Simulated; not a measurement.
# Ir6Sn5B2, r2SCAN: a self-consistent calculation at fixed positions

Program: an electronic-structure code (development build), plane waves with its own PAW datasets. The cell is disordered. It was generated, and needn't be a real material.

## Input

Lengths are in Å, energies in eV and positions fractional. Keys for the starting density, mixing and convergence are left out.

```yaml
crystal:
  lattice:
    - [5.577847, -0.661508, -0.817158]
    - [-0.820834, 5.974534, -0.478419]
    - [-0.201732, 0.348755, 6.815888]
  atoms:
    - { symbol: Ir, position: [0.026501, 0.043919, 0.998131] }
    - { symbol: Ir, position: [0.541156, 0.385776, 0.935387] }
    - { symbol: Ir, position: [0.349929, 0.340661, 0.281214] }
    - { symbol: Ir, position: [0.587563, 0.79936, 0.516456] }
    - { symbol: Ir, position: [0.820558, 0.578884, 0.290109] }
    - { symbol: Ir, position: [0.160842, 0.929749, 0.510816] }
    - { symbol: Sn, position: [0.932573, 0.658857, 0.764438] }
    - { symbol: Sn, position: [0.530058, 0.936413, 0.915915] }
    - { symbol: Sn, position: [0.256411, 0.744173, 0.177719] }
    - { symbol: Sn, position: [0.156719, 0.36307, 0.612887] }
    - { symbol: Sn, position: [0.665168, 0.250607, 0.596699] }
    - { symbol: B, position: [0.145006, 0.429255, 0.95009] }
    - { symbol: B, position: [0.92048, 0.222538, 0.271178] }
kpoints:
  mp_grid: { grid: [4, 3, 3], shift: [0.5, 0.5, 0.5] }
magnetization:
  spin_polarized: false
scf:
  occupations: { method: fermi_dirac }
  lower_state_search: "off"
hamiltonian:
  pseudopotentials: { kind: paw }
  xc: r2scan
basis:
  ecutwfc: 500
```

## Result

- Free energy: -102190.0739 eV per cell, -7860.7749 eV per atom (its zero depends on the PAW datasets)
- Energy extrapolated to zero smearing: -102189.9392 eV per cell
- Valence electrons: 178
- k-points at the start of the run: 18
- Spin: not polarised

Electrons near each atom are the smooth valence density's integral over a sphere (radii in Å: Ir 1.40, Sn 1.40, B 1.15). The spheres may overlap, only waves up to 11 Å⁻¹ are summed, and the values aren't ionic charges.

| Atom | Electrons |
|---|---|
| Ir 1 | 16.03 |
| Ir 2 | 16.00 |
| Ir 3 | 16.09 |
| Ir 4 | 16.00 |
| Ir 5 | 15.97 |
| Ir 6 | 15.96 |
| Sn 7 | 12.62 |
| Sn 8 | 12.32 |
| Sn 9 | 12.60 |
| Sn 10 | 12.53 |
| Sn 11 | 12.53 |
| B 12 | 2.78 |
| B 13 | 2.39 |

Long-wave Fourier components of the smooth valence density, as its integral over the cell times exp(-iG·r), in electrons:

| h k l | d, Å | Re | Im |
|---|---|---|---|
| 0 0 1 | 6.701 | -8.07 | -0.18 |
| 0 1 0 | 5.863 | -5.45 | 3.41 |
| 1 0 0 | 5.414 | -3.90 | -6.97 |
| 1 0 -1 | 4.667 | 11.6 | -1.34 |
| 1 -1 0 | 4.577 | 10.9 | -19.0 |
| 0 1 -1 | 4.574 | -2.04 | -15.9 |
| 0 1 1 | 4.267 | 8.05 | 3.74 |
| 1 -1 -1 | 3.981 | 8.34 | 6.90 |
| 1 0 1 | 3.867 | -13.7 | 0.11 |
| 1 -1 1 | 3.606 | 1.17 | -10.1 |
| 1 1 0 | 3.565 | -1.01 | -1.22 |
| 1 1 -1 | 3.392 | 21.4 | 13.9 |
| 0 0 2 | 3.351 | 14.8 | 0.61 |
| 1 0 -2 | 3.127 | 0.76 | 10.3 |

This state isn't known to be the ground state.
